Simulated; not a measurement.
# SmO3C2, PBE: a self-consistent calculation at fixed positions

Program: an electronic-structure code (development build), plane waves with its own PAW datasets. The system is an isolated atom, molecule or cluster in a periodic box.

## Input

Lengths are in Å, energies in eV and positions fractional. Keys for the starting density, mixing and convergence are left out.

```yaml
crystal:
  lattice:
    - [14.220065, 0.0, 0.0]
    - [0.0, 14.444573, 0.0]
    - [0.0, 0.0, 9.586934]
  atoms:
    - { symbol: Sm, position: [0.460587742, 0.43469313, 0.504241722], spin: 5 }
    - { symbol: O, position: [0.313204008, 0.348028563, 0.464567851] }
    - { symbol: C, position: [0.458333616, 0.609970645, 0.522168578] }
    - { symbol: O, position: [0.454505376, 0.691664032, 0.535432149] }
    - { symbol: C, position: [0.617443393, 0.34809154, 0.525827624] }
    - { symbol: O, position: [0.686795992, 0.308335968, 0.532137138] }
kpoints:
  mp_grid: { grid: [1, 1, 1], shift: [0.0, 0.0, 0.0] }
magnetization:
  spin_polarized: true
scf:
  occupations: { method: fermi_dirac }
hamiltonian:
  pseudopotentials: { kind: paw }
  xc: pbe
basis:
  ecutwfc: 420
```

## Result

- Free energy: -10442.9022 eV per cell, -1740.4837 eV per atom (its zero depends on the PAW datasets)
- Energy extrapolated to zero smearing: -10442.7579 eV per cell
- Valence electrons: 42
- k-points at the start of the run: 1
- Spin: collinear
- Total spin moment of the cell: about 6.0 μB

Electrons near each atom are the smooth valence density's integral over a sphere (radii in Å: Sm 1.40, O 0.95, C 1.06). The spheres may overlap, only waves up to 11 Å⁻¹ are summed, and the values aren't ionic charges. The spin moments are the program's own, from other spheres that don't overlap.

| Atom | Electrons | Spin moment, μB |
|---|---|---|
| Sm 1 | 13.76 | 5.59 |
| O 2 | 5.32 | -0.71 |
| C 3 | 4.55 | 0.04 |
| O 4 | 5.88 | 0.06 |
| C 5 | 4.78 | 0.03 |
| O 6 | 5.96 | 0.04 |

Long-wave Fourier components of the smooth valence density, as its integral over the cell times exp(-iG·r), in electrons:

| h k l | d, Å | Re | Im |
|---|---|---|---|
| 0 1 0 | 14.445 | -26.9 | -11.8 |
| 1 0 0 | 14.220 | -31.5 | -4.18 |
| 1 1 0 | 10.133 | 24.5 | 8.85 |
| 1 -1 0 | 10.133 | 18.4 | 0.21 |
| 0 0 1 | 9.587 | -39.5 | 2.58 |
| 0 1 1 | 7.988 | 24.3 | 10.0 |
| 0 1 -1 | 7.988 | 26.2 | 12.3 |
| 1 0 1 | 7.949 | 27.5 | 1.46 |
| 1 0 -1 | 7.949 | 31.8 | 6.34 |
| 0 2 0 | 7.222 | -1.69 | 15.6 |
| 2 0 0 | 7.110 | 11.9 | 8.03 |
| 1 1 1 | 6.964 | -21.2 | -4.42 |
| 1 1 -1 | 6.964 | -25.2 | -12.3 |
| 1 -1 1 | 6.964 | -17.3 | -1.62 |

This state isn't known to be the ground state.
